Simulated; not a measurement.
# Pt2ZnSi, RPBE: a self-consistent calculation at fixed positions

Program: an electronic-structure code (development build), plane waves with its own PAW datasets. The cell is a known structure type with other elements put in, then strained and with its atoms displaced. It was generated, and needn't be a real material.

## Input

Lengths are in Å, energies in eV and positions fractional. Keys for the starting density, mixing and convergence are left out.

```yaml
crystal:
  lattice:
    - [2.720189, -0.074657, -0.097555]
    - [-0.074657, 2.747504, -0.024271]
    - [-0.243551, -0.060593, 7.069298]
  atoms:
    - { symbol: Pt, position: [0.48474, 0.499648, 0.228218] }
    - { symbol: Pt, position: [0.520276, 0.500501, 0.762525] }
    - { symbol: Zn, position: [0.960504, 0.988226, 0.994267] }
    - { symbol: Si, position: [0.030343, 0.000209, 0.508137] }
kpoints:
  mp_grid: { grid: [7, 7, 3], shift: [0.0, 0.5, 0.0] }
magnetization:
  spin_polarized: false
scf:
  occupations: { method: methfessel_paxton, width: 0.2572 }
  lower_state_search: "off"
hamiltonian:
  pseudopotentials: { kind: paw }
  xc: rpbe
basis:
  ecutwfc: 420
```

## Result

- Free energy: -29036.9848 eV per cell, -7259.2462 eV per atom (its zero depends on the PAW datasets)
- Energy extrapolated to zero smearing: -29036.9826 eV per cell
- Valence electrons: 52
- k-points at the start of the run: 74
- Spin: not polarised

Electrons near each atom are the smooth valence density's integral over a sphere (radii in Å: Pt 1.40, Zn 1.40, Si 1.40). The spheres may overlap, only waves up to 11 Å⁻¹ are summed, and the values aren't ionic charges.

| Atom | Electrons |
|---|---|
| Pt 1 | 17.30 |
| Pt 2 | 17.43 |
| Zn 3 | 12.18 |
| Si 4 | 3.52 |

Long-wave Fourier components of the smooth valence density, as its integral over the cell times exp(-iG·r), in electrons:

| h k l | d, Å | Re | Im |
|---|---|---|---|
| 0 0 1 | 7.055 | 11.5 | 0.65 |
| 0 0 2 | 3.527 | -13.5 | -0.92 |
| 0 1 0 | 2.744 | -11.2 | 0.60 |
| 1 0 0 | 2.712 | -11.1 | 2.13 |
| 1 0 -1 | 2.594 | 7.06 | 1.72 |
| 0 1 -1 | 2.575 | 5.17 | 0.33 |
| 0 1 1 | 2.540 | 5.04 | 0.81 |
| 1 0 1 | 2.473 | 2.92 | 2.17 |
| 0 0 3 | 2.352 | 1.66 | 0.38 |
| 1 0 -2 | 2.228 | 22.1 | 0.07 |
| 0 1 -2 | 2.188 | 21.4 | -0.82 |
| 0 1 2 | 2.145 | 20.7 | 1.78 |
| 1 0 2 | 2.080 | 19.1 | 2.61 |
| 1 -1 0 | 1.985 | 18.8 | 0.91 |

This state isn't known to be the ground state.
